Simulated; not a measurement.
# PbBaFe2O5, a composed functional: a self-consistent calculation at fixed positions

Program: an electronic-structure code (development build), plane waves with its own PAW datasets. The cell is a known structure type with other elements put in, at an estimated volume. It was generated, and needn't be a real material.

## Input

Lengths are in Å, energies in eV and positions fractional. Keys for the starting density, mixing and convergence are left out.

```yaml
crystal:
  lattice:
    - [3.952032, 0.0, 0.0]
    - [0.0, 3.937317, 0.0]
    - [0.0, 0.0, 7.607166]
  atoms:
    - { symbol: Pb, position: [0.0, 0.0, 0.5] }
    - { symbol: Ba, position: [0.0, 0.0, 0.0] }
    - { symbol: Fe, position: [0.5, 0.5, 0.26414] }
    - { symbol: Fe, position: [0.5, 0.5, 0.73586] }
    - { symbol: O, position: [0.5, 0.5, 0.0] }
    - { symbol: O, position: [0.5, 0.0, 0.314] }
    - { symbol: O, position: [0.5, 0.0, 0.686] }
    - { symbol: O, position: [0.0, 0.5, 0.3125] }
    - { symbol: O, position: [0.0, 0.5, 0.6875] }
kpoints:
  mp_grid: { grid: [5, 5, 3], shift: [0.0, 0.0, 0.0] }
magnetization:
  spin_polarized: false
scf:
  occupations: { method: fermi_dirac }
  lower_state_search: "off"
hamiltonian:
  pseudopotentials: { kind: paw }
  xc: { exchange: r2scan, correlation: pbe }
basis:
  ecutwfc: 500
```

## Result

- Free energy: -29696.0986 eV per cell, -3299.5665 eV per atom (its zero depends on the PAW datasets)
- Energy extrapolated to zero smearing: -29695.9896 eV per cell
- Valence electrons: 86
- k-points at the start of the run: 18
- Spin: not polarised

Electrons near each atom are the smooth valence density's integral over a sphere (radii in Å: Pb 1.40, Ba 1.40, Fe 1.40, O 0.95). The spheres may overlap, only waves up to 11 Å⁻¹ are summed, and the values aren't ionic charges.

| Atom | Electrons |
|---|---|
| Pb 1 | 11.88 |
| Ba 2 | 7.35 |
| Fe 3 | 15.94 |
| Fe 4 | 15.94 |
| O 5 | 5.68 |
| O 6 | 5.67 |
| O 7 | 5.67 |
| O 8 | 5.67 |
| O 9 | 5.67 |

Long-wave Fourier components of the smooth valence density, as its integral over the cell times exp(-iG·r), in electrons:

| h k l | d, Å | Re | Im |
|---|---|---|---|
| 0 0 1 | 7.607 | -9.95 | 0.00 |
| 1 0 0 | 3.952 | -16.3 | 0.00 |
| 0 1 0 | 3.937 | -16.3 | 0.00 |
| 0 0 2 | 3.804 | -20.1 | 0.00 |
| 1 0 1 | 3.507 | -7.02 | 0.00 |
| 1 0 -1 | 3.507 | -7.02 | 0.00 |
| 0 1 1 | 3.497 | -7.19 | 0.00 |
| 0 1 -1 | 3.497 | -7.19 | 0.00 |
| 1 1 0 | 2.789 | 18.7 | 0.00 |
| 1 -1 0 | 2.789 | 18.7 | 0.00 |
| 1 0 2 | 2.740 | 26.5 | 0.00 |
| 1 0 -2 | 2.740 | 26.5 | 0.00 |
| 0 1 2 | 2.736 | 26.7 | 0.00 |
| 0 1 -2 | 2.736 | 26.7 | 0.00 |

This state isn't known to be the ground state.
